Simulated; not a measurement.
# Sn8Rh8, PBEsol: a self-consistent calculation at fixed positions

Program: an electronic-structure code (development build), plane waves with its own PAW datasets. The cell matches entry 1538742 of the Crystallography Open Database, at 0.988 times its volume per atom.

## Input

Lengths are in Å, energies in eV and positions fractional. Keys for the starting density, mixing and convergence are left out.

```yaml
crystal:
  lattice:
    - [5.1124389, 0.0, 0.0]
    - [0.0, 5.1124389, 0.0]
    - [0.0, 0.0, 10.22487779]
  atoms:
    - { symbol: Sn, position: [0.841, 0.841, 0.4205] }
    - { symbol: Sn, position: [0.841, 0.841, 0.9205] }
    - { symbol: Sn, position: [0.659, 0.159, 0.1705] }
    - { symbol: Sn, position: [0.659, 0.159, 0.6705] }
    - { symbol: Sn, position: [0.341, 0.659, 0.0795] }
    - { symbol: Sn, position: [0.341, 0.659, 0.5795] }
    - { symbol: Sn, position: [0.159, 0.341, 0.3295] }
    - { symbol: Sn, position: [0.159, 0.341, 0.8295] }
    - { symbol: Rh, position: [0.142, 0.142, 0.071] }
    - { symbol: Rh, position: [0.142, 0.142, 0.571] }
    - { symbol: Rh, position: [0.358, 0.858, 0.321] }
    - { symbol: Rh, position: [0.358, 0.858, 0.821] }
    - { symbol: Rh, position: [0.642, 0.358, 0.429] }
    - { symbol: Rh, position: [0.642, 0.358, 0.929] }
    - { symbol: Rh, position: [0.858, 0.642, 0.179] }
    - { symbol: Rh, position: [0.858, 0.642, 0.679] }
kpoints:
  mp_grid: { grid: [4, 4, 2], shift: [0.0, 0.0, 0.5] }
magnetization:
  spin_polarized: false
scf:
  occupations: { method: fermi_dirac }
hamiltonian:
  pseudopotentials: { kind: paw }
  xc: pbesol
basis:
  ecutwfc: 420
```

## Result

- Free energy: -98316.1136 eV per cell, -6144.7571 eV per atom (its zero depends on the PAW datasets)
- Energy extrapolated to zero smearing: -98316.0497 eV per cell
- Valence electrons: 248
- k-points at the start of the run: 9
- Spin: not polarised

Electrons near each atom are the smooth valence density's integral over a sphere (radii in Å: Sn 1.40, Rh 1.40). The spheres may overlap, only waves up to 11 Å⁻¹ are summed, and the values aren't ionic charges.

| Atom | Electrons |
|---|---|
| Sn 1 | 12.50 |
| Sn 2 | 12.50 |
| Sn 3 | 12.50 |
| Sn 4 | 12.50 |
| Sn 5 | 12.50 |
| Sn 6 | 12.50 |
| Sn 7 | 12.50 |
| Sn 8 | 12.50 |
| Rh 9 | 16.40 |
| Rh 10 | 16.40 |
| Rh 11 | 16.40 |
| Rh 12 | 16.40 |
| Rh 13 | 16.40 |
| Rh 14 | 16.40 |
| Rh 15 | 16.40 |
| Rh 16 | 16.40 |

Long-wave Fourier components of the smooth valence density, as its integral over the cell times exp(-iG·r), in electrons:

| h k l | d, Å | Re | Im |
|---|---|---|---|
| 1 1 0 | 3.615 | 0.00 | -14.0 |
| 1 -1 0 | 3.615 | 0.00 | -14.0 |
| 0 1 2 | 3.615 | 0.00 | -14.0 |
| 0 1 -2 | 3.615 | 0.00 | -14.0 |
| 1 0 2 | 3.615 | 0.00 | -14.0 |
| 1 0 -2 | 3.615 | 0.00 | 14.0 |
| 1 1 2 | 2.952 | 31.1 | 1.74 |
| 1 1 -2 | 2.952 | 31.1 | -1.74 |
| 1 -1 2 | 2.952 | 31.1 | -1.74 |
| 1 -1 -2 | 2.952 | 31.1 | 1.74 |
| 0 2 0 | 2.556 | -38.7 | 0.00 |
| 2 0 0 | 2.556 | -38.7 | 0.00 |
| 0 0 4 | 2.556 | -38.7 | 0.00 |
| 1 2 0 | 2.286 | 0.00 | -15.1 |

This state isn't known to be the ground state.
